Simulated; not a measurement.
# Sc2Al2O2C2, PBE: a self-consistent calculation at fixed positions

Program: an electronic-structure code (development build), plane waves with its own PAW datasets. The cell is strained, with displaced atoms. It was generated, and needn't be a real material.

## Input

Lengths are in Å, energies in eV and positions fractional. Keys for the starting density, mixing and convergence are left out.

```yaml
crystal:
  lattice:
    - [1.663092, 2.887101, 0.011239]
    - [-1.643251, 2.875646, 0.012117]
    - [-0.009318, -1.879392, 10.195168]
  atoms:
    - { symbol: Sc, position: [0.912308, 0.018784, 0.999305] }
    - { symbol: Sc, position: [0.543785, 0.492109, 0.491141] }
    - { symbol: Al, position: [0.737516, 0.747236, 0.207941] }
    - { symbol: Al, position: [0.240859, 0.237377, 0.795353] }
    - { symbol: O, position: [0.218607, 0.144482, 0.583781] }
    - { symbol: O, position: [0.738739, 0.773304, 0.398381] }
    - { symbol: C, position: [0.653936, 0.638414, 0.850669] }
    - { symbol: C, position: [0.376286, 0.351467, 0.153284] }
kpoints:
  mp_grid: { grid: [6, 6, 2], shift: [0.5, 0.5, 0.0] }
magnetization:
  spin_polarized: false
scf:
  occupations: { method: fermi_dirac }
  lower_state_search: "off"
hamiltonian:
  pseudopotentials: { kind: paw }
  xc: pbe
basis:
  ecutwfc: 420
```

## Result

- Free energy: -6989.8609 eV per cell, -873.7326 eV per atom (its zero depends on the PAW datasets)
- Energy extrapolated to zero smearing: -6989.8592 eV per cell
- Valence electrons: 48
- k-points at the start of the run: 36
- Spin: not polarised

Electrons near each atom are the smooth valence density's integral over a sphere (radii in Å: Sc 1.40, Al 1.40, O 0.95, C 1.06). The spheres may overlap, only waves up to 11 Å⁻¹ are summed, and the values aren't ionic charges.

| Atom | Electrons |
|---|---|
| Sc 1 | 9.86 |
| Sc 2 | 10.32 |
| Al 3 | 3.03 |
| Al 4 | 2.91 |
| O 5 | 5.72 |
| O 6 | 5.81 |
| C 7 | 4.00 |
| C 8 | 3.95 |

Long-wave Fourier components of the smooth valence density, as its integral over the cell times exp(-iG·r), in electrons:

| h k l | d, Å | Re | Im |
|---|---|---|---|
| 0 0 1 | 10.203 | -3.84 | -1.15 |
| 0 0 2 | 5.101 | 16.7 | 1.60 |
| 0 0 3 | 3.401 | -4.88 | -0.51 |
| 1 1 -1 | 2.866 | -0.83 | 5.87 |
| 1 0 0 | 2.865 | -3.22 | 5.29 |
| 0 1 0 | 2.848 | 0.40 | -0.21 |
| 1 1 0 | 2.836 | 2.34 | -1.85 |
| 1 0 -1 | 2.825 | 6.11 | 0.63 |
| 0 1 -1 | 2.808 | 5.51 | -2.22 |
| 1 0 1 | 2.696 | 10.7 | 3.13 |
| 1 1 -2 | 2.689 | 7.75 | 0.90 |
| 0 1 1 | 2.682 | 8.87 | 0.34 |
| 1 1 1 | 2.615 | 9.61 | 6.65 |
| 1 0 -2 | 2.600 | 11.0 | 4.81 |

This state isn't known to be the ground state.
